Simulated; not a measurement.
# In4Au2Ca2, PBE with spin-orbit coupling: a self-consistent calculation at fixed positions

Program: an electronic-structure code (development build), plane waves with its own PAW datasets. The cell is a known structure type with other elements put in, at an estimated volume, with no exact symmetry. It was generated, and needn't be a real material.

## Input

Lengths are in Å, energies in eV and positions fractional. Keys for the starting density, mixing and convergence are left out.

```yaml
crystal:
  lattice:
    - [4.47054011, 0.06812293, 0.04889928]
    - [2.15504771, -5.18340856, 0.03274013]
    - [-0.08140406, 0.01171947, -8.10420594]
  atoms:
    - { symbol: In, position: [0.296531, 0.278361, 0.930121] }
    - { symbol: In, position: [0.585732, 0.72509, 0.421485] }
    - { symbol: In, position: [0.609009, 0.672239, 0.073708] }
    - { symbol: In, position: [0.314482, 0.287665, 0.568861] }
    - { symbol: Au, position: [0.780107, 0.405916, 0.777689] }
    - { symbol: Au, position: [0.231195, 0.580849, 0.256904] }
    - { symbol: Ca, position: [0.0821, 0.837724, 0.756908] }
    - { symbol: Ca, position: [0.850765, 0.172639, 0.281598] }
kpoints:
  mp_grid: { grid: [4, 4, 3], shift: [0.5, 0.0, 0.5] }
magnetization:
  noncollinear: true
  spin_orbit: true
scf:
  occupations: { method: gaussian, width: 0.0613 }
hamiltonian:
  pseudopotentials: { kind: paw_fr }
  xc: pbe
basis:
  ecutwfc: 420
```

## Result

- Free energy: -52408.4376 eV per cell, -6551.0547 eV per atom (its zero depends on the PAW datasets)
- Energy extrapolated to zero smearing: -52408.4362 eV per cell
- Valence electrons: 110
- k-points at the start of the run: 24
- Spin: spinor wavefunctions, with every site's spin moment under 0.01 μB

Electrons near each atom are the smooth valence density's integral over a sphere (radii in Å: In 1.40, Au 1.40, Ca 1.40). The spheres may overlap, only waves up to 11 Å⁻¹ are summed, and the values aren't ionic charges.

| Atom | Electrons |
|---|---|
| In 1 | 11.64 |
| In 2 | 11.68 |
| In 3 | 11.66 |
| In 4 | 11.52 |
| Au 5 | 18.03 |
| Au 6 | 18.13 |
| Ca 7 | 8.44 |
| Ca 8 | 8.48 |

Long-wave Fourier components of the smooth valence density, as its integral over the cell times exp(-iG·r), in electrons:

| h k l | d, Å | Re | Im |
|---|---|---|---|
| 0 0 1 | 8.103 | 1.04 | -0.98 |
| 0 1 0 | 5.216 | -30.5 | -2.31 |
| 0 1 -1 | 4.393 | -24.0 | -3.48 |
| 0 1 1 | 4.379 | 15.3 | 1.28 |
| 1 0 0 | 4.154 | -7.39 | -4.90 |
| 1 1 0 | 4.062 | 2.76 | -5.68 |
| 0 0 2 | 4.051 | -18.3 | 9.88 |
| 1 0 -1 | 3.724 | 8.13 | -4.52 |
| 1 0 1 | 3.669 | -5.54 | 9.37 |
| 1 1 -1 | 3.662 | -8.94 | 0.42 |
| 1 1 1 | 3.602 | 9.50 | -8.56 |
| 0 1 -2 | 3.205 | 7.22 | -0.36 |
| 0 1 2 | 3.194 | 12.4 | -1.97 |
| 1 0 -2 | 2.927 | -17.8 | -7.03 |

This state isn't known to be the ground state.
